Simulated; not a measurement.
# AgHo, PBE: a self-consistent calculation at fixed positions

Program: an electronic-structure code (development build), plane waves with its own PAW datasets. The cell is a known structure type with other elements put in, at an estimated volume. It was generated, and needn't be a real material.

## Input

Lengths are in Å, energies in eV and positions fractional. Keys for the starting density, mixing and convergence are left out.

```yaml
crystal:
  lattice:
    - [3.616594, 0.0, 0.0]
    - [0.0, 3.616594, 0.0]
    - [0.0, 0.0, 3.616594]
  atoms:
    - { symbol: Ag, position: [0.0, 0.0, 0.0] }
    - { symbol: Ho, position: [0.5, 0.5, 0.5] }
kpoints:
  mp_grid: { grid: [5, 5, 5], shift: [0.0, 0.0, 0.0] }
magnetization:
  spin_polarized: false
scf:
  occupations: { method: fermi_dirac }
  lower_state_search: "off"
hamiltonian:
  pseudopotentials: { kind: paw }
  xc: pbe
basis:
  ecutwfc: 420
```

## Result

- Free energy: -18908.2750 eV per cell, -9454.1375 eV per atom (its zero depends on the PAW datasets)
- Energy extrapolated to zero smearing: -18907.9245 eV per cell
- Valence electrons: 40
- k-points at the start of the run: 10
- Spin: not polarised

Electrons near each atom are the smooth valence density's integral over a sphere (radii in Å: Ag 1.40, Ho 1.40). The spheres may overlap, only waves up to 11 Å⁻¹ are summed, and the values aren't ionic charges.

| Atom | Electrons |
|---|---|
| Ag 1 | 18.15 |
| Ho 2 | 18.94 |

Long-wave Fourier components of the smooth valence density, as its integral over the cell times exp(-iG·r), in electrons:

| h k l | d, Å | Re | Im |
|---|---|---|---|
| 0 0 1 | 3.617 | -0.95 | 0.00 |
| 0 1 0 | 3.617 | -0.95 | 0.00 |
| 1 0 0 | 3.617 | -0.95 | 0.00 |
| 0 1 1 | 2.557 | 23.1 | 0.00 |
| 0 1 -1 | 2.557 | 23.1 | 0.00 |
| 1 0 1 | 2.557 | 23.1 | 0.00 |
| 1 0 -1 | 2.557 | 23.1 | 0.00 |
| 1 1 0 | 2.557 | 23.1 | 0.00 |
| 1 -1 0 | 2.557 | 23.1 | 0.00 |
| 1 1 1 | 2.088 | -1.23 | 0.00 |
| 1 1 -1 | 2.088 | -1.23 | 0.00 |
| 1 -1 1 | 2.088 | -1.23 | 0.00 |
| 1 -1 -1 | 2.088 | -1.23 | 0.00 |
| 0 0 2 | 1.808 | 15.4 | 0.00 |

This state isn't known to be the ground state.
